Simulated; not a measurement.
# Ca2Mo2O8, r2SCAN: a self-consistent calculation at fixed positions

Program: an electronic-structure code (development build), plane waves with its own PAW datasets. The cell is a slab in vacuum. It was generated, and needn't be a real material.

## Input

Lengths are in Å, energies in eV and positions fractional. Keys for the starting density, mixing and convergence are left out.

```yaml
crystal:
  lattice:
    - [5.331728, 0.0, 0.0]
    - [-2.595128, -6.413228, 0.0]
    - [0.0, 0.0, 15.433546]
  atoms:
    - { symbol: Ca, position: [0.518856, 0.052819, 0.287783] }
    - { symbol: Ca, position: [0.648954, 0.290234, 0.045475] }
    - { symbol: Mo, position: [0.954729, 0.883227, 0.119524] }
    - { symbol: Mo, position: [0.230037, 0.491151, 0.200196] }
    - { symbol: O, position: [0.752831, 0.841948, 0.230349] }
    - { symbol: O, position: [0.4411, 0.402643, 0.267156] }
    - { symbol: O, position: [0.990001, 0.648181, 0.069646] }
    - { symbol: O, position: [0.914839, 0.290268, 0.184418] }
    - { symbol: O, position: [0.413299, 0.519678, 0.090151] }
    - { symbol: O, position: [0.74867, 0.991499, 0.050903] }
    - { symbol: O, position: [0.205945, 0.711962, 0.244958] }
    - { symbol: O, position: [0.289791, 0.074918, 0.143977] }
kpoints:
  mp_grid: { grid: [4, 3, 1], shift: [0.0, 0.5, 0.0] }
magnetization:
  spin_polarized: false
scf:
  occupations: { method: fermi_dirac }
  lower_state_search: "off"
hamiltonian:
  pseudopotentials: { kind: paw }
  xc: r2scan
basis:
  ecutwfc: 500
```

## Result

- Free energy: -18133.0680 eV per cell, -1511.0890 eV per atom (its zero depends on the PAW datasets)
- Energy extrapolated to zero smearing: -18133.0680 eV per cell
- Valence electrons: 96
- k-points at the start of the run: 7
- Spin: not polarised

Electrons near each atom are the smooth valence density's integral over a sphere (radii in Å: Ca 1.40, Mo 1.40, O 0.95). The spheres may overlap, only waves up to 11 Å⁻¹ are summed, and the values aren't ionic charges.

| Atom | Electrons |
|---|---|
| Ca 1 | 8.27 |
| Ca 2 | 8.34 |
| Mo 3 | 13.25 |
| Mo 4 | 14.12 |
| O 5 | 5.58 |
| O 6 | 5.69 |
| O 7 | 5.64 |
| O 8 | 5.78 |
| O 9 | 5.62 |
| O 10 | 5.65 |
| O 11 | 5.81 |
| O 12 | 5.71 |

Long-wave Fourier components of the smooth valence density, as its integral over the cell times exp(-iG·r), in electrons:

| h k l | d, Å | Re | Im |
|---|---|---|---|
| 0 0 1 | 15.434 | 43.7 | -70.0 |
| 0 0 2 | 7.717 | -21.4 | -44.4 |
| 0 1 0 | 6.413 | -0.19 | 1.41 |
| 0 1 1 | 5.922 | 2.26 | 2.31 |
| 0 1 -1 | 5.922 | -2.12 | -0.36 |
| 0 0 3 | 5.144 | -12.6 | -1.83 |
| 1 0 0 | 4.942 | 0.12 | -1.90 |
| 0 1 2 | 4.932 | 7.28 | -0.70 |
| 0 1 -2 | 4.932 | 0.11 | -3.25 |
| 1 -1 0 | 4.904 | 0.41 | 3.00 |
| 1 0 1 | 4.707 | -0.58 | 6.97 |
| 1 0 -1 | 4.707 | 15.9 | 5.25 |
| 1 -1 1 | 4.674 | 9.74 | -2.79 |
| 1 -1 -1 | 4.674 | -2.00 | -1.85 |

This state isn't known to be the ground state.
